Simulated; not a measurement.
# Cd4Bi6Br2, r2SCAN: a self-consistent calculation at fixed positions

Program: an electronic-structure code (development build), plane waves with its own PAW datasets. The cell is a known structure type with other elements put in, at an estimated volume. It was generated, and needn't be a real material.

## Input

Lengths are in Å, energies in eV and positions fractional. Keys for the starting density, mixing and convergence are left out.

```yaml
crystal:
  lattice:
    - [4.487809, 5.095499, 0.0]
    - [4.487809, -5.095499, 0.0]
    - [1.695272, 0.0, -8.484016]
  atoms:
    - { symbol: Cd, position: [0.153, 0.847, 0.0] }
    - { symbol: Cd, position: [0.847, 0.153, 0.5] }
    - { symbol: Cd, position: [0.644, 0.36, 0.914] }
    - { symbol: Cd, position: [0.36, 0.644, 0.414] }
    - { symbol: Bi, position: [0.168, 0.074, 0.683] }
    - { symbol: Bi, position: [0.074, 0.168, 0.183] }
    - { symbol: Bi, position: [0.032, 0.452, 0.961] }
    - { symbol: Bi, position: [0.452, 0.032, 0.461] }
    - { symbol: Bi, position: [0.417, 0.323, 0.243] }
    - { symbol: Bi, position: [0.323, 0.417, 0.743] }
    - { symbol: Br, position: [0.623, 0.883, 0.96] }
    - { symbol: Br, position: [0.883, 0.623, 0.46] }
kpoints:
  mp_grid: { grid: [3, 3, 2], shift: [0.0, 0.0, 0.5] }
magnetization:
  spin_polarized: false
scf:
  occupations: { method: fermi_dirac }
  lower_state_search: "off"
hamiltonian:
  pseudopotentials: { kind: paw }
  xc: r2scan
total_charge: 1
basis:
  ecutwfc: 500
```

## Result

- Free energy: -113130.6014 eV per cell, -9427.5501 eV per atom (its zero depends on the PAW datasets)
- Energy extrapolated to zero smearing: -113130.5392 eV per cell
- Valence electrons: 183
- k-points at the start of the run: 6
- Spin: not polarised

Electrons near each atom are the smooth valence density's integral over a sphere (radii in Å: Cd 1.40, Bi 1.40, Br 1.40). The spheres may overlap, only waves up to 11 Å⁻¹ are summed, and the values aren't ionic charges.

| Atom | Electrons |
|---|---|
| Cd 1 | 18.62 |
| Cd 2 | 18.62 |
| Cd 3 | 18.65 |
| Cd 4 | 18.65 |
| Bi 5 | 13.11 |
| Bi 6 | 13.11 |
| Bi 7 | 13.17 |
| Bi 8 | 13.17 |
| Bi 9 | 13.12 |
| Bi 10 | 13.12 |
| Br 11 | 5.99 |
| Br 12 | 5.99 |

Long-wave Fourier components of the smooth valence density, as its integral over the cell times exp(-iG·r), in electrons:

| h k l | d, Å | Re | Im |
|---|---|---|---|
| 0 1 0 | 6.661 | -0.54 | -32.8 |
| 1 0 0 | 6.661 | -0.54 | -32.8 |
| 0 1 1 | 5.663 | -12.2 | -2.85 |
| 1 0 1 | 5.663 | 12.2 | 2.85 |
| 1 -1 0 | 5.096 | -1.26 | 0.00 |
| 0 1 -1 | 4.898 | -21.0 | 6.08 |
| 1 0 -1 | 4.898 | 21.0 | -6.08 |
| 1 1 0 | 4.401 | 33.7 | -2.61 |
| 1 -1 1 | 4.368 | 10.4 | -34.2 |
| 1 -1 -1 | 4.368 | -10.4 | -34.2 |
| 0 0 2 | 4.242 | 38.8 | 25.1 |
| 0 1 2 | 3.846 | 1.08 | -2.85 |
| 1 0 2 | 3.846 | 1.08 | -2.85 |
| 1 1 2 | 3.406 | 10.9 | 5.68 |

This state isn't known to be the ground state.
